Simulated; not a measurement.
# Ni4Th2, PBE: a self-consistent calculation at fixed positions

Program: an electronic-structure code (development build), plane waves with its own PAW datasets. The cell is strained, with displaced atoms. It was generated, and needn't be a real material.

## Input

Lengths are in Å, energies in eV and positions fractional. Keys for the starting density, mixing and convergence are left out.

```yaml
crystal:
  lattice:
    - [2.039728, 3.38475, 0.027361]
    - [-2.004391, 3.395016, 3.855288]
    - [2.032579, -3.349954, 3.829604]
  atoms:
    - { symbol: Ni, position: [0.287763, 0.451147, 0.071148] }
    - { symbol: Ni, position: [0.295481, 0.949422, 0.591601] }
    - { symbol: Ni, position: [0.651644, 0.112824, 0.391219] }
    - { symbol: Ni, position: [0.652364, 0.607826, 0.89972] }
    - { symbol: Th, position: [0.012737, 0.014825, 0.01195] }
    - { symbol: Th, position: [0.944198, 0.500346, 0.503147] }
kpoints:
  mp_grid: { grid: [5, 4, 4], shift: [0.5, 0.0, 0.0] }
magnetization:
  spin_polarized: false
scf:
  occupations: { method: fermi_dirac }
  lower_state_search: "off"
hamiltonian:
  pseudopotentials: { kind: paw }
  xc: pbe
basis:
  ecutwfc: 420
```

## Result

- Free energy: -49828.4839 eV per cell, -8304.7473 eV per atom (its zero depends on the PAW datasets)
- Energy extrapolated to zero smearing: -49828.3935 eV per cell
- Valence electrons: 96
- k-points at the start of the run: 42
- Spin: not polarised

Electrons near each atom are the smooth valence density's integral over a sphere (radii in Å: Ni 1.38, Th 1.40). The spheres may overlap, only waves up to 11 Å⁻¹ are summed, and the values aren't ionic charges.

| Atom | Electrons |
|---|---|
| Ni 1 | 18.01 |
| Ni 2 | 17.96 |
| Ni 3 | 18.00 |
| Ni 4 | 18.03 |
| Th 5 | 8.61 |
| Th 6 | 8.65 |

Long-wave Fourier components of the smooth valence density, as the integral over the cell of the density times exp(-iG·r), in electrons:

| h k l | d, Å | Re | Im |
|---|---|---|---|
| 0 0 1 | 5.150 | 1.53 | 0.70 |
| 0 1 0 | 5.150 | -0.41 | -0.96 |
| 0 1 1 | 3.842 | -48.1 | 5.96 |
| 1 1 0 | 3.532 | 0.08 | -2.68 |
| 1 0 -1 | 3.493 | -1.51 | -2.10 |
| 1 0 0 | 3.488 | -14.6 | -3.02 |
| 0 1 -1 | 3.470 | -16.1 | 7.08 |
| 1 1 -1 | 3.378 | -25.4 | 4.27 |
| 1 1 1 | 2.599 | 30.1 | 1.61 |
| 0 0 2 | 2.575 | 24.5 | 2.49 |
| 0 2 0 | 2.575 | 30.1 | -10.5 |
| 1 -1 -1 | 2.567 | 21.7 | 6.24 |
| 1 2 0 | 2.552 | 31.1 | -5.23 |
| 1 0 -2 | 2.522 | 37.7 | 2.23 |

This state isn't known to be the ground state. Spin polarisation was switched off, and a magnetic state may lie much lower.
